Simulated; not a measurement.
# EuLi3, PBE0: a self-consistent calculation at fixed positions

Program: an electronic-structure code (development build), plane waves with its own PAW datasets. The cell is a known structure type with other elements put in, at an estimated volume. It was generated, and needn't be a real material.

## Input

Lengths are in Å, energies in eV and positions fractional. Keys for the starting density, mixing and convergence are left out.

```yaml
crystal:
  lattice:
    - [0.0, 3.371823, 3.371823]
    - [3.371823, 0.0, 3.371823]
    - [3.371823, 3.371823, 0.0]
  atoms:
    - { symbol: Eu, position: [0.0, 0.0, 0.0] }
    - { symbol: Li, position: [0.5, 0.5, 0.5] }
    - { symbol: Li, position: [0.25, 0.25, 0.25] }
    - { symbol: Li, position: [0.75, 0.75, 0.75] }
kpoints:
  mp_grid: { grid: [3, 3, 3], shift: [0, 0, 0] }
magnetization:
  spin_polarized: false
scf:
  occupations: { method: fermi_dirac }
hamiltonian:
  pseudopotentials: { kind: paw }
  xc: pbe0
basis:
  ecutwfc: 420
```

## Result

The hybrid ran on the mesh above. Its free energy and density were then corrected to a 5×5×5 mesh, by adding the change that a PBE run showed between the two meshes.

- Free energy: -9371.6926 eV per cell, -2342.9232 eV per atom (its zero depends on the PAW datasets)
- Valence electrons: 26
- Spin: not polarised

Electrons near each atom are the smooth valence density's integral over a sphere (radii in Å: Eu 1.40, Li 1.40). The spheres may overlap, only waves up to 11 Å⁻¹ are summed, and the values aren't ionic charges.

| Atom | Electrons |
|---|---|
| Eu 1 | 14.60 |
| Li 2 | 2.72 |
| Li 3 | 2.83 |
| Li 4 | 2.83 |

Long-wave Fourier components of the smooth valence density, as its integral over the cell times exp(-iG·r), in electrons:

| h k l | d, Å | Re | Im |
|---|---|---|---|
| 0 0 1 | 3.893 | 9.29 | 0.00 |
| 0 1 0 | 3.893 | 9.34 | 0.00 |
| 1 0 0 | 3.893 | 9.29 | 0.00 |
| 1 1 1 | 3.893 | 9.37 | 0.00 |
| 0 1 1 | 3.372 | 8.39 | 0.00 |
| 1 0 1 | 3.372 | 8.41 | 0.00 |
| 1 1 0 | 3.372 | 8.38 | 0.00 |
| 0 1 -1 | 2.384 | 12.3 | 0.00 |
| 1 0 -1 | 2.384 | 12.4 | 0.00 |
| 1 1 2 | 2.384 | 12.3 | 0.00 |
| 1 2 1 | 2.384 | 12.2 | 0.00 |
| 1 -1 0 | 2.384 | 12.3 | 0.00 |
| 2 1 1 | 2.384 | 12.3 | 0.00 |
| 0 1 2 | 2.033 | 4.50 | 0.00 |

A later search on this cell and these settings reached a lower state, so the state above isn't the ground state.
